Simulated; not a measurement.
# Cd3N, r2SCAN: a self-consistent calculation at fixed positions

Program: an electronic-structure code (development build), plane waves with its own PAW datasets. The cell is a known structure type with other elements put in, then strained and with its atoms displaced. It was generated, and needn't be a real material.

## Input

Lengths are in Å, energies in eV and positions fractional. Keys for the starting density, mixing and convergence are left out.

```yaml
crystal:
  lattice:
    - [4.737182, -0.021364, -0.007136]
    - [-0.021364, 4.717117, 0.016362]
    - [-0.007136, 0.016362, 4.758971]
  atoms:
    - { symbol: Cd, position: [0.494001, 0.995011, 0.005055] }
    - { symbol: Cd, position: [0.005747, 0.494881, 0.988045] }
    - { symbol: Cd, position: [0.008254, 0.001368, 0.499759] }
    - { symbol: "N", position: [0.005744, 0.00983, 0.994647] }
kpoints:
  mp_grid: { grid: [4, 4, 4], shift: [0.0, 0.0, 0.0] }
magnetization:
  spin_polarized: false
scf:
  occupations: { method: tetrahedron }
  lower_state_search: "off"
hamiltonian:
  pseudopotentials: { kind: paw }
  xc: r2scan
basis:
  ecutwfc: 500
```

## Result

- Free energy: -25186.2563 eV per cell, -6296.5641 eV per atom (its zero depends on the PAW datasets)
- Valence electrons: 65
- k-points at the start of the run: 36
- Spin: not polarised

Electrons near each atom are the smooth valence density's integral over a sphere (radii in Å: Cd 1.40, N 1.02). The spheres may overlap, only waves up to 11 Å⁻¹ are summed, and the values aren't ionic charges.

| Atom | Electrons |
|---|---|
| Cd 1 | 18.60 |
| Cd 2 | 18.60 |
| Cd 3 | 18.59 |
| N 4 | 4.63 |

Long-wave Fourier components of the smooth valence density, as its integral over the cell times exp(-iG·r), in electrons:

| h k l | d, Å | Re | Im |
|---|---|---|---|
| 0 0 1 | 4.759 | 21.0 | 0.84 |
| 1 0 0 | 4.737 | 21.0 | -2.25 |
| 0 1 0 | 4.717 | 21.0 | -0.41 |
| 1 0 -1 | 3.362 | -10.7 | -2.10 |
| 0 1 1 | 3.362 | -10.6 | -1.56 |
| 1 -1 0 | 3.358 | -10.6 | 0.37 |
| 1 0 1 | 3.352 | -10.6 | 1.20 |
| 0 1 -1 | 3.339 | -10.6 | 1.32 |
| 1 1 0 | 3.328 | -10.6 | -2.17 |
| 1 -1 -1 | 2.753 | -34.7 | 1.87 |
| 1 -1 1 | 2.735 | -34.7 | 0.95 |
| 1 1 1 | 2.731 | -34.6 | -0.82 |
| 1 1 -1 | 2.723 | -34.5 | 0.10 |
| 0 0 2 | 2.379 | 36.1 | 1.18 |

This state isn't known to be the ground state.
